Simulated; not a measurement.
# Ag2Hg2As2S6, r2SCAN: a self-consistent calculation at fixed positions

Program: an electronic-structure code (development build), plane waves with its own PAW datasets. The cell is strained, with displaced atoms. It was generated, and needn't be a real material.

## Input

Lengths are in Å, energies in eV and positions fractional. Keys for the starting density, mixing and convergence are left out.

```yaml
crystal:
  lattice:
    - [-7.683671, -0.007919, 0.033823]
    - [-1.422234, -5.622824, 2.991666]
    - [-1.410675, 5.628911, 3.008518]
  atoms:
    - { symbol: Ag, position: [0.718333, 0.984734, 0.007454] }
    - { symbol: Ag, position: [0.240949, 0.978325, 0.961789] }
    - { symbol: Hg, position: [0.180964, 0.697351, 0.342577] }
    - { symbol: Hg, position: [0.706681, 0.33205, 0.673361] }
    - { symbol: As, position: [0.714052, 0.694925, 0.398244] }
    - { symbol: As, position: [0.22989, 0.374556, 0.625141] }
    - { symbol: S, position: [0.551664, 0.448001, 0.465418] }
    - { symbol: S, position: [0.098728, 0.404913, 0.395835] }
    - { symbol: S, position: [0.005149, 0.169104, 0.724923] }
    - { symbol: S, position: [0.523729, 0.77633, 0.199468] }
    - { symbol: S, position: [0.604886, 0.989662, 0.698482] }
    - { symbol: S, position: [0.069251, 0.760182, 0.027631] }
kpoints:
  mp_grid: { grid: [3, 4, 4], shift: [0.0, 0.5, 0.0] }
magnetization:
  spin_polarized: false
scf:
  occupations: { method: fermi_dirac }
  lower_state_search: "off"
hamiltonian:
  pseudopotentials: { kind: paw }
  xc: r2scan
basis:
  ecutwfc: 500
```

## Result

- Free energy: -58025.6562 eV per cell, -4835.4714 eV per atom (its zero depends on the PAW datasets)
- Energy extrapolated to zero smearing: -58025.6560 eV per cell
- Valence electrons: 144
- k-points at the start of the run: 24
- Spin: not polarised

Electrons near each atom are the smooth valence density's integral over a sphere (radii in Å: Ag 1.40, Hg 1.40, As 1.40, S 1.32). The spheres may overlap, only waves up to 11 Å⁻¹ are summed, and the values aren't ionic charges.

| Atom | Electrons |
|---|---|
| Ag 1 | 17.98 |
| Ag 2 | 18.06 |
| Hg 3 | 18.66 |
| Hg 4 | 18.72 |
| As 5 | 14.88 |
| As 6 | 14.21 |
| S 7 | 5.46 |
| S 8 | 5.69 |
| S 9 | 5.27 |
| S 10 | 5.30 |
| S 11 | 6.21 |
| S 12 | 5.44 |

Long-wave Fourier components of the smooth valence density, as the integral over the cell of the density times exp(-iG·r), in electrons:

| h k l | d, Å | Re | Im |
|---|---|---|---|
| 1 0 0 | 6.934 | -1.08 | 0.74 |
| 0 1 -1 | 5.626 | 8.43 | 3.01 |
| 0 0 1 | 5.292 | -8.36 | 5.27 |
| 1 0 1 | 5.283 | -8.06 | -5.16 |
| 1 1 0 | 5.282 | 5.06 | 6.23 |
| 0 1 0 | 5.279 | 5.16 | 9.47 |
| 1 1 -1 | 4.375 | -4.46 | -7.49 |
| 1 -1 1 | 4.362 | -2.49 | -2.68 |
| 1 0 -1 | 3.599 | 8.05 | 1.75 |
| 2 1 0 | 3.594 | 1.06 | 2.35 |
| 1 -1 0 | 3.592 | -9.52 | 2.21 |
| 2 0 1 | 3.591 | -5.35 | 2.81 |
| 2 0 0 | 3.467 | -54.8 | -43.8 |
| 1 1 1 | 3.318 | 6.70 | 2.47 |

This state isn't known to be the ground state.
